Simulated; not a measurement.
# Li4Be2In2O8, r2SCAN: a self-consistent calculation at fixed positions

Program: an electronic-structure code (development build), plane waves with its own PAW datasets. The cell is a known structure type with other elements put in, at an estimated volume. It was generated, and needn't be a real material.

## Input

Lengths are in Å, energies in eV and positions fractional. Keys for the starting density, mixing and convergence are left out.

```yaml
crystal:
  lattice:
    - [4.941184, 0.0, 0.0]
    - [0.0, 5.226252, 0.0]
    - [-0.037281, 0.0, 6.472001]
  atoms:
    - { symbol: Li, position: [0.0, 0.162, 0.56] }
    - { symbol: Li, position: [0.5, 0.838, 0.06] }
    - { symbol: Li, position: [0.5, 0.325, 0.735] }
    - { symbol: Li, position: [0.0, 0.675, 0.235] }
    - { symbol: Be, position: [0.52, 0.33, 0.245] }
    - { symbol: Be, position: [0.02, 0.67, 0.745] }
    - { symbol: In, position: [0.0, 0.17, 0.0] }
    - { symbol: In, position: [0.5, 0.83, 0.5] }
    - { symbol: O, position: [0.355, 0.16, 0.05] }
    - { symbol: O, position: [0.855, 0.84, 0.55] }
    - { symbol: O, position: [0.42, 0.15, 0.455] }
    - { symbol: O, position: [0.92, 0.85, 0.955] }
    - { symbol: O, position: [0.42, 0.65, 0.235] }
    - { symbol: O, position: [0.92, 0.35, 0.735] }
    - { symbol: O, position: [0.845, 0.345, 0.205] }
    - { symbol: O, position: [0.345, 0.655, 0.705] }
kpoints:
  mp_grid: { grid: [4, 4, 3], shift: [0.0, 0.5, 0.0] }
magnetization:
  spin_polarized: false
scf:
  occupations: { method: fermi_dirac, width: 0.0362 }
  lower_state_search: "off"
hamiltonian:
  pseudopotentials: { kind: paw }
  xc: r2scan
basis:
  ecutwfc: 500
```

## Result

- Free energy: -16780.5257 eV per cell, -1048.7829 eV per atom (its zero depends on the PAW datasets)
- Energy extrapolated to zero smearing: -16780.4891 eV per cell
- Valence electrons: 90
- k-points at the start of the run: 14
- Spin: not polarised

Electrons near each atom are the smooth valence density's integral over a sphere (radii in Å: Li 1.40, Be 1.31, In 1.40, O 0.95). The spheres may overlap, only waves up to 11 Å⁻¹ are summed, and the values aren't ionic charges.

| Atom | Electrons |
|---|---|
| Li 1 | 4.79 |
| Li 2 | 4.79 |
| Li 3 | 3.26 |
| Li 4 | 3.26 |
| Be 5 | 3.60 |
| Be 6 | 3.60 |
| In 7 | 13.37 |
| In 8 | 13.37 |
| O 9 | 5.84 |
| O 10 | 5.84 |
| O 11 | 5.86 |
| O 12 | 5.86 |
| O 13 | 5.79 |
| O 14 | 5.79 |
| O 15 | 5.85 |
| O 16 | 5.85 |

Long-wave Fourier components of the smooth valence density, as its integral over the cell times exp(-iG·r), in electrons:

| h k l | d, Å | Re | Im |
|---|---|---|---|
| 0 1 0 | 5.226 | 8.80 | 0.00 |
| 0 1 1 | 4.066 | -1.34 | -14.3 |
| 0 1 -1 | 4.066 | 1.34 | -14.3 |
| 1 0 -1 | 3.938 | 18.4 | -8.15 |
| 1 0 1 | 3.917 | 17.3 | 5.94 |
| 1 1 0 | 3.591 | 0.36 | -13.2 |
| 1 -1 0 | 3.591 | -0.36 | 13.2 |
| 0 0 2 | 3.236 | 12.2 | -11.0 |
| 1 1 -1 | 3.145 | 10.5 | -4.62 |
| 1 -1 -1 | 3.145 | 10.5 | -4.62 |
| 1 1 1 | 3.134 | 3.15 | 0.12 |
| 1 -1 1 | 3.134 | 3.15 | 0.12 |
| 0 1 2 | 2.751 | 27.2 | 2.61 |
| 0 1 -2 | 2.751 | 27.2 | -2.61 |

This state isn't known to be the ground state.
